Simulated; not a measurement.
# V2O8Eu2, r2SCAN: a self-consistent calculation at fixed positions

Program: an electronic-structure code (development build), plane waves with its own PAW datasets. The cell matches entry 1527825 of the Crystallography Open Database, at 1.002 times its volume per atom.

## Input

Lengths are in Å, energies in eV and positions fractional. Keys for the starting density, mixing and convergence are left out.

```yaml
crystal:
  lattice:
    - [-3.602806, 3.602806, 3.177474]
    - [3.602806, -3.602806, 3.177474]
    - [3.602806, 3.602806, -3.177474]
  atoms:
    - { symbol: V, position: [0.5, 0.5, 0.0] }
    - { symbol: V, position: [0.25, 0.75, 0.5] }
    - { symbol: O, position: [0.54, 0.35, 0.19] }
    - { symbol: O, position: [0.1, 0.41, 0.31] }
    - { symbol: O, position: [0.16, 0.35, 0.81] }
    - { symbol: O, position: [0.1, 0.79, 0.69] }
    - { symbol: O, position: [0.21, 0.9, 0.31] }
    - { symbol: O, position: [0.65, 0.46, 0.81] }
    - { symbol: O, position: [0.59, 0.9, 0.69] }
    - { symbol: O, position: [0.65, 0.84, 0.19] }
    - { symbol: Eu, position: [0.0, 0.0, 0.0] }
    - { symbol: Eu, position: [0.75, 0.25, 0.5] }
kpoints:
  mp_grid: { grid: [4, 4, 4], shift: [0.0, 0.0, 0.0] }
magnetization:
  spin_polarized: false
scf:
  occupations: { method: cold, width: 0.0274 }
hamiltonian:
  pseudopotentials: { kind: paw }
  xc: r2scan
basis:
  ecutwfc: 500
```

## Result

- Free energy: -27944.8915 eV per cell, -2328.7410 eV per atom (its zero depends on the PAW datasets)
- Energy extrapolated to zero smearing: -27944.8915 eV per cell
- Valence electrons: 108
- k-points at the start of the run: 36 (the crystal's symmetry wasn't imposed)
- Spin: not polarised

Electrons near each atom are the smooth valence density's integral over a sphere (radii in Å: V 1.40, O 0.95, Eu 1.40). The spheres may overlap, only waves up to 11 Å⁻¹ are summed, and the values aren't ionic charges.

| Atom | Electrons |
|---|---|
| V 1 | 15.47 |
| V 2 | 15.47 |
| O 3 | 5.80 |
| O 4 | 5.79 |
| O 5 | 5.79 |
| O 6 | 5.79 |
| O 7 | 5.79 |
| O 8 | 5.79 |
| O 9 | 5.80 |
| O 10 | 5.79 |
| Eu 11 | 14.60 |
| Eu 12 | 14.60 |

Long-wave Fourier components of the smooth valence density, as its integral over the cell times exp(-iG·r), in electrons:

| h k l | d, Å | Re | Im |
|---|---|---|---|
| 0 1 0 | 4.766 | -0.71 | 0.71 |
| 0 1 -1 | 4.766 | -0.71 | -0.72 |
| 1 0 0 | 4.766 | -0.72 | -0.71 |
| 1 0 -1 | 4.766 | -0.71 | 0.71 |
| 1 -1 1 | 3.603 | 45.4 | 0.01 |
| 1 -1 -1 | 3.603 | 45.4 | 0.00 |
| 0 1 1 | 2.874 | -4.67 | -4.68 |
| 0 1 -2 | 2.874 | -4.68 | 4.68 |
| 1 0 1 | 2.874 | -4.68 | 4.68 |
| 1 0 -2 | 2.874 | -4.68 | -4.67 |
| 1 -2 0 | 2.874 | -4.68 | 4.67 |
| 1 -2 1 | 2.874 | -4.68 | -4.68 |
| 2 -1 0 | 2.874 | -4.68 | 4.68 |
| 2 -1 -1 | 2.874 | -4.67 | -4.68 |

This state isn't known to be the ground state.
